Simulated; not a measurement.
# Ag6S4, r2SCAN: a self-consistent calculation at fixed positions

Program: an electronic-structure code (development build), plane waves with its own PAW datasets. The cell is a known structure type with other elements put in, then strained and with its atoms displaced. It was generated, and needn't be a real material.

## Input

Lengths are in Å, energies in eV and positions fractional. Keys for the starting density, mixing and convergence are left out.

```yaml
crystal:
  lattice:
    - [3.983642, -0.00297, -0.002045]
    - [-0.005886, 7.906739, 0.001315]
    - [-1.913772, 0.002458, 6.214616]
  atoms:
    - { symbol: Ag, position: [0.638561, 0.159158, 0.412163] }
    - { symbol: Ag, position: [0.376893, 0.667186, 0.087079] }
    - { symbol: Ag, position: [0.343226, 0.849101, 0.579308] }
    - { symbol: Ag, position: [0.646936, 0.340568, 0.924471] }
    - { symbol: Ag, position: [0.987092, 0.004526, 0.995721] }
    - { symbol: Ag, position: [0.003112, 0.509184, 0.49712] }
    - { symbol: S, position: [0.188071, 0.358491, 0.238209] }
    - { symbol: S, position: [0.806347, 0.87262, 0.279359] }
    - { symbol: S, position: [0.806129, 0.638825, 0.76246] }
    - { symbol: S, position: [0.209395, 0.143457, 0.743207] }
kpoints:
  mp_grid: { grid: [5, 3, 3], shift: [0.0, 0.0, 0.0] }
magnetization:
  spin_polarized: false
scf:
  occupations: { method: tetrahedron }
  lower_state_search: "off"
hamiltonian:
  pseudopotentials: { kind: paw }
  xc: r2scan
basis:
  ecutwfc: 500
```

## Result

- Free energy: -49246.8456 eV per cell, -4924.6846 eV per atom (its zero depends on the PAW datasets)
- Valence electrons: 138
- k-points at the start of the run: 23
- Spin: not polarised

Electrons near each atom are the smooth valence density's integral over a sphere (radii in Å: Ag 1.40, S 1.32). The spheres may overlap, only waves up to 11 Å⁻¹ are summed, and the values aren't ionic charges.

| Atom | Electrons |
|---|---|
| Ag 1 | 18.02 |
| Ag 2 | 17.98 |
| Ag 3 | 18.03 |
| Ag 4 | 18.05 |
| Ag 5 | 18.07 |
| Ag 6 | 18.11 |
| S 7 | 5.37 |
| S 8 | 5.40 |
| S 9 | 5.33 |
| S 10 | 5.37 |

Long-wave Fourier components of the smooth valence density, as its integral over the cell times exp(-iG·r), in electrons:

| h k l | d, Å | Re | Im |
|---|---|---|---|
| 0 1 0 | 7.907 | 1.81 | 0.04 |
| 0 0 1 | 6.214 | -0.14 | -1.64 |
| 0 1 1 | 4.886 | 0.73 | -1.38 |
| 0 1 -1 | 4.885 | 0.90 | -2.38 |
| 0 2 0 | 3.953 | 2.45 | -1.25 |
| 1 0 0 | 3.807 | -2.81 | 1.25 |
| 1 0 -1 | 3.780 | -2.85 | 1.64 |
| 1 -1 0 | 3.432 | -26.8 | -0.86 |
| 1 1 0 | 3.428 | 26.6 | -0.46 |
| 1 -1 -1 | 3.412 | 23.2 | 2.78 |
| 1 1 -1 | 3.408 | 25.0 | -2.59 |
| 0 2 1 | 3.336 | -14.5 | 1.97 |
| 0 2 -1 | 3.335 | 9.97 | -0.96 |
| 0 0 2 | 3.107 | 41.3 | 1.66 |

This state isn't known to be the ground state.
